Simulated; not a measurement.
# Zn6Ge3La2, a composed functional: a self-consistent calculation at fixed positions

Program: an electronic-structure code (development build), plane waves with its own PAW datasets. The cell is strained, with displaced atoms. It was generated, and needn't be a real material.

## Input

Lengths are in Å, energies in eV and positions fractional. Keys for the starting density, mixing and convergence are left out.

```yaml
crystal:
  lattice:
    - [7.74326, 0.077694, 0.043313]
    - [-3.804345, 6.849846, -0.027842]
    - [0.023315, -0.003845, 4.170627]
  atoms:
    - { symbol: Zn, position: [0.17888, 0.986782, 0.011727] }
    - { symbol: Zn, position: [0.828782, 0.817912, 0.001017] }
    - { symbol: Zn, position: [0.990206, 0.192731, 0.011041] }
    - { symbol: Ge, position: [0.400233, 0.999721, 0.532543] }
    - { symbol: Ge, position: [0.618409, 0.606982, 0.494593] }
    - { symbol: Ge, position: [0.002359, 0.393746, 0.508884] }
    - { symbol: La, position: [0.36937, 0.70216, 0.021303] }
    - { symbol: La, position: [0.699193, 0.340581, 0.014946] }
    - { symbol: Zn, position: [0.70166, 0.008439, 0.510188] }
    - { symbol: Zn, position: [0.307992, 0.304389, 0.494007] }
    - { symbol: Zn, position: [0.997103, 0.710504, 0.535034] }
kpoints:
  mp_grid: { grid: [3, 3, 4], shift: [0.0, 0.5, 0.0] }
magnetization:
  spin_polarized: false
scf:
  occupations: { method: methfessel_paxton, width: 0.2912 }
  lower_state_search: "off"
hamiltonian:
  pseudopotentials: { kind: paw }
  xc: { exchange: r2scan, correlation: pbesol }
basis:
  ecutwfc: 500
```

## Result

- Free energy: -45462.6461 eV per cell, -4132.9678 eV per atom (its zero depends on the PAW datasets)
- Energy extrapolated to zero smearing: -45462.6485 eV per cell
- Valence electrons: 136
- k-points at the start of the run: 19
- Spin: not polarised

Electrons near each atom are the smooth valence density's integral over a sphere (radii in Å: Zn 1.40, Ge 1.40, La 1.40). The spheres may overlap, only waves up to 11 Å⁻¹ are summed, and the values aren't ionic charges.

| Atom | Electrons |
|---|---|
| Zn 1 | 11.33 |
| Zn 2 | 11.37 |
| Zn 3 | 11.35 |
| Ge 4 | 13.18 |
| Ge 5 | 13.13 |
| Ge 6 | 13.15 |
| La 7 | 8.21 |
| La 8 | 8.23 |
| Zn 9 | 11.26 |
| Zn 10 | 11.13 |
| Zn 11 | 11.22 |

Long-wave Fourier components of the smooth valence density, as its integral over the cell times exp(-iG·r), in electrons:

| h k l | d, Å | Re | Im |
|---|---|---|---|
| 0 1 0 | 6.888 | 9.50 | 1.40 |
| 1 0 0 | 6.807 | 9.13 | 3.76 |
| 1 -1 0 | 6.693 | 5.45 | -0.71 |
| 0 0 1 | 4.170 | -21.3 | 2.08 |
| 1 1 0 | 3.984 | -14.4 | -13.1 |
| 1 -2 0 | 3.916 | -21.3 | -13.1 |
| 2 -1 0 | 3.871 | -14.1 | 8.72 |
| 0 1 -1 | 3.571 | 16.4 | -0.26 |
| 1 0 1 | 3.570 | 15.3 | 1.00 |
| 0 1 1 | 3.564 | 12.5 | 3.20 |
| 1 -1 1 | 3.557 | 14.1 | -2.93 |
| 1 0 -1 | 3.542 | 15.2 | -0.45 |
| 1 -1 -1 | 3.523 | 9.23 | 3.96 |
| 0 2 0 | 3.444 | -0.68 | 4.55 |

This state isn't known to be the ground state.
